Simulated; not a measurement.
# SnH6K2O6, a composed functional: a self-consistent calculation at fixed positions

Program: an electronic-structure code (development build), plane waves with its own PAW datasets. The cell is disordered. It was generated, and needn't be a real material.

## Input

Lengths are in Å, energies in eV and positions fractional. Keys for the starting density, mixing and convergence are left out.

```yaml
crystal:
  lattice:
    - [6.337725, -0.022569, 0.16034]
    - [0.944978, 5.79214, -0.070689]
    - [-1.332147, 0.383311, 4.767427]
  atoms:
    - { symbol: Sn, position: [0.174489, 0.961296, 0.892154] }
    - { symbol: H, position: [0.499561, 0.80967, 0.989624] }
    - { symbol: H, position: [0.135281, 0.527547, 0.027577] }
    - { symbol: H, position: [0.205951, 0.298927, 0.795369] }
    - { symbol: H, position: [0.922365, 0.31777, 0.213916] }
    - { symbol: H, position: [0.512336, 0.010014, 0.832856] }
    - { symbol: H, position: [0.379118, 0.238963, 0.268912] }
    - { symbol: K, position: [0.86313, 0.853058, 0.293828] }
    - { symbol: K, position: [0.45118, 0.586526, 0.555867] }
    - { symbol: O, position: [0.521266, 0.215303, 0.04189] }
    - { symbol: O, position: [0.995187, 0.497656, 0.71743] }
    - { symbol: O, position: [0.646536, 0.478686, 0.118519] }
    - { symbol: O, position: [0.832912, 0.287105, 0.520581] }
    - { symbol: O, position: [0.238722, 0.201601, 0.504349] }
    - { symbol: O, position: [0.73386, 0.043441, 0.747957] }
kpoints:
  mp_grid: { grid: [3, 3, 4], shift: [0.5, 0.0, 0.0] }
magnetization:
  spin_polarized: false
scf:
  occupations: { method: fermi_dirac }
  lower_state_search: "off"
hamiltonian:
  pseudopotentials: { kind: paw }
  xc: { exchange: { rpw86: 0.36, pbe: 0.64 }, correlation: lyp }
basis:
  ecutwfc: 420
```

## Result

- Free energy: -12625.4365 eV per cell, -841.6958 eV per atom (its zero depends on the PAW datasets)
- Energy extrapolated to zero smearing: -12625.3433 eV per cell
- Valence electrons: 74
- k-points at the start of the run: 19
- Spin: not polarised

Electrons near each atom are the smooth valence density's integral over a sphere (radii in Å: Sn 1.40, H 0.66, K 1.40, O 0.95). The spheres may overlap, only waves up to 11 Å⁻¹ are summed, and the values aren't ionic charges.

| Atom | Electrons |
|---|---|
| Sn 1 | 12.03 |
| H 2 | 0.60 |
| H 3 | 0.50 |
| H 4 | 0.49 |
| H 5 | 0.40 |
| H 6 | 0.50 |
| H 7 | 0.46 |
| K 8 | 7.89 |
| K 9 | 7.86 |
| O 10 | 5.35 |
| O 11 | 5.34 |
| O 12 | 5.29 |
| O 13 | 5.26 |
| O 14 | 5.41 |
| O 15 | 5.35 |

Long-wave Fourier components of the smooth valence density, as its integral over the cell times exp(-iG·r), in electrons:

| h k l | d, Å | Re | Im |
|---|---|---|---|
| 1 0 0 | 6.061 | 1.56 | 1.69 |
| 0 1 0 | 5.785 | 5.08 | -7.48 |
| 0 0 1 | 4.805 | -0.31 | 8.93 |
| 1 1 0 | 4.586 | 7.06 | -2.14 |
| 1 0 -1 | 4.331 | -11.9 | -7.20 |
| 1 -1 0 | 3.873 | 5.44 | -7.94 |
| 0 1 1 | 3.815 | 10.8 | 6.85 |
| 0 1 -1 | 3.588 | 6.69 | -1.32 |
| 1 1 -1 | 3.578 | -1.96 | 0.73 |
| 1 0 1 | 3.376 | 3.96 | 1.95 |
| 1 -1 -1 | 3.366 | 1.45 | -6.06 |
| 1 1 1 | 3.107 | 7.11 | 1.42 |
| 2 0 0 | 3.030 | -3.87 | -1.50 |
| 2 0 -1 | 2.914 | -3.59 | -14.9 |

This state isn't known to be the ground state.
